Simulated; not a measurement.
# Au4Sr2Si4, PBE: a self-consistent calculation at fixed positions

Program: an electronic-structure code (development build), plane waves with its own PAW datasets. The cell is strained, with displaced atoms. It was generated, and needn't be a real material.

## Input

Lengths are in Å, energies in eV and positions fractional. Keys for the starting density, mixing and convergence are left out.

```yaml
crystal:
  lattice:
    - [-2.22122, 2.266503, 5.220311]
    - [4.463754, -0.004391, 0.011078]
    - [2.212438, 6.706804, -5.184142]
  atoms:
    - { symbol: Au, position: [0.139542, 0.264948, 0.627462] }
    - { symbol: Au, position: [0.632273, 0.258199, 0.132786] }
    - { symbol: Au, position: [0.380765, 0.737865, 0.875531] }
    - { symbol: Au, position: [0.863852, 0.708834, 0.370017] }
    - { symbol: Sr, position: [0.017041, 0.979819, 0.012337] }
    - { symbol: Sr, position: [0.528884, 0.020329, 0.522654] }
    - { symbol: Si, position: [0.037898, 0.371165, 0.313934] }
    - { symbol: Si, position: [0.548522, 0.361347, 0.821338] }
    - { symbol: Si, position: [0.457617, 0.642659, 0.173623] }
    - { symbol: Si, position: [0.957361, 0.633109, 0.679022] }
kpoints:
  mp_grid: { grid: [3, 5, 3], shift: [0.5, 0.5, 0.0] }
magnetization:
  spin_polarized: false
scf:
  occupations: { method: fermi_dirac }
  lower_state_search: "off"
hamiltonian:
  pseudopotentials: { kind: paw }
  xc: pbe
basis:
  ecutwfc: 420
```

## Result

- Free energy: -62232.9442 eV per cell, -6223.2944 eV per atom (its zero depends on the PAW datasets)
- Energy extrapolated to zero smearing: -62232.8962 eV per cell
- Valence electrons: 112
- k-points at the start of the run: 23
- Spin: not polarised

Electrons near each atom are the smooth valence density's integral over a sphere (radii in Å: Au 1.40, Sr 1.40, Si 1.40). The spheres may overlap, only waves up to 11 Å⁻¹ are summed, and the values aren't ionic charges.

| Atom | Electrons |
|---|---|
| Au 1 | 18.01 |
| Au 2 | 18.07 |
| Au 3 | 18.05 |
| Au 4 | 18.06 |
| Sr 5 | 8.03 |
| Sr 6 | 8.04 |
| Si 7 | 3.46 |
| Si 8 | 3.41 |
| Si 9 | 3.46 |
| Si 10 | 3.36 |

Long-wave Fourier components of the smooth valence density, as its integral over the cell times exp(-iG·r), in electrons:

| h k l | d, Å | Re | Im |
|---|---|---|---|
| 0 0 1 | 8.219 | 0.31 | -0.27 |
| 1 0 0 | 5.519 | -1.67 | 1.45 |
| 1 0 -1 | 5.217 | -51.0 | 0.60 |
| 1 0 1 | 4.134 | 10.6 | -3.33 |
| 0 1 0 | 4.111 | 0.17 | -0.39 |
| 0 0 2 | 4.110 | 4.40 | -2.91 |
| 1 -1 -1 | 4.097 | 13.1 | -0.79 |
| 0 1 1 | 3.928 | 2.12 | 4.36 |
| 1 -1 0 | 3.928 | -1.31 | -1.81 |
| 1 0 -2 | 3.772 | 1.39 | -1.12 |
| 0 1 -1 | 3.469 | 2.10 | 0.55 |
| 1 -1 -2 | 3.451 | -0.34 | 0.67 |
| 1 -1 1 | 3.167 | -34.5 | 1.75 |
| 0 1 2 | 3.161 | -33.9 | -3.35 |

This state isn't known to be the ground state.
